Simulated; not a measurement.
# Ba2Au4, r2SCAN: a self-consistent calculation at fixed positions

Program: an electronic-structure code (development build), plane waves with its own PAW datasets. The cell is disordered. It was generated, and needn't be a real material.

## Input

Lengths are in Å, energies in eV and positions fractional. Keys for the starting density, mixing and convergence are left out.

```yaml
crystal:
  lattice:
    - [6.151974, 0.358806, 0.644224]
    - [1.033944, 6.40602, -0.103274]
    - [-0.398625, -0.381299, 4.225459]
  atoms:
    - { symbol: Ba, position: [0.153915, 0.060488, 0.9699] }
    - { symbol: Ba, position: [0.904056, 0.615435, 0.019943] }
    - { symbol: Au, position: [0.645739, 0.084974, 0.984353] }
    - { symbol: Au, position: [0.419223, 0.529477, 0.863098] }
    - { symbol: Au, position: [0.790642, 0.264361, 0.513973] }
    - { symbol: Au, position: [0.458793, 0.778468, 0.415752] }
kpoints:
  mp_grid: { grid: [3, 3, 4], shift: [0.5, 0.0, 0.5] }
magnetization:
  spin_polarized: false
scf:
  occupations: { method: fermi_dirac }
  lower_state_search: "off"
hamiltonian:
  pseudopotentials: { kind: paw }
  xc: r2scan
basis:
  ecutwfc: 500
```

## Result

- Free energy: -64585.1060 eV per cell, -10764.1843 eV per atom (its zero depends on the PAW datasets)
- Energy extrapolated to zero smearing: -64585.0722 eV per cell
- Valence electrons: 96
- k-points at the start of the run: 18
- Spin: not polarised

Electrons near each atom are the smooth valence density's integral over a sphere (radii in Å: Ba 1.40, Au 1.40). The spheres may overlap, only waves up to 11 Å⁻¹ are summed, and the values aren't ionic charges.

| Atom | Electrons |
|---|---|
| Ba 1 | 7.45 |
| Ba 2 | 7.42 |
| Au 3 | 17.93 |
| Au 4 | 17.90 |
| Au 5 | 17.96 |
| Au 6 | 17.89 |

Long-wave Fourier components of the smooth valence density, as its integral over the cell times exp(-iG·r), in electrons:

| h k l | d, Å | Re | Im |
|---|---|---|---|
| 0 1 0 | 6.292 | 0.80 | -3.57 |
| 1 0 0 | 6.050 | -26.8 | 15.2 |
| 1 1 0 | 4.924 | 24.3 | -5.93 |
| 0 0 1 | 4.229 | 7.69 | 6.81 |
| 1 -1 0 | 3.955 | -19.5 | 22.2 |
| 0 1 -1 | 3.728 | -4.64 | 7.34 |
| 1 0 1 | 3.518 | 0.12 | -7.40 |
| 1 0 -1 | 3.416 | -3.94 | -1.83 |
| 1 1 -1 | 3.326 | 0.01 | 17.1 |
| 0 1 1 | 3.326 | 9.60 | -10.4 |
| 0 2 0 | 3.146 | -2.93 | -14.8 |
| 1 1 1 | 3.102 | -17.9 | 35.6 |
| 1 2 0 | 3.076 | 1.44 | -8.90 |
| 1 -1 1 | 3.041 | 12.0 | 0.84 |

This state isn't known to be the ground state.
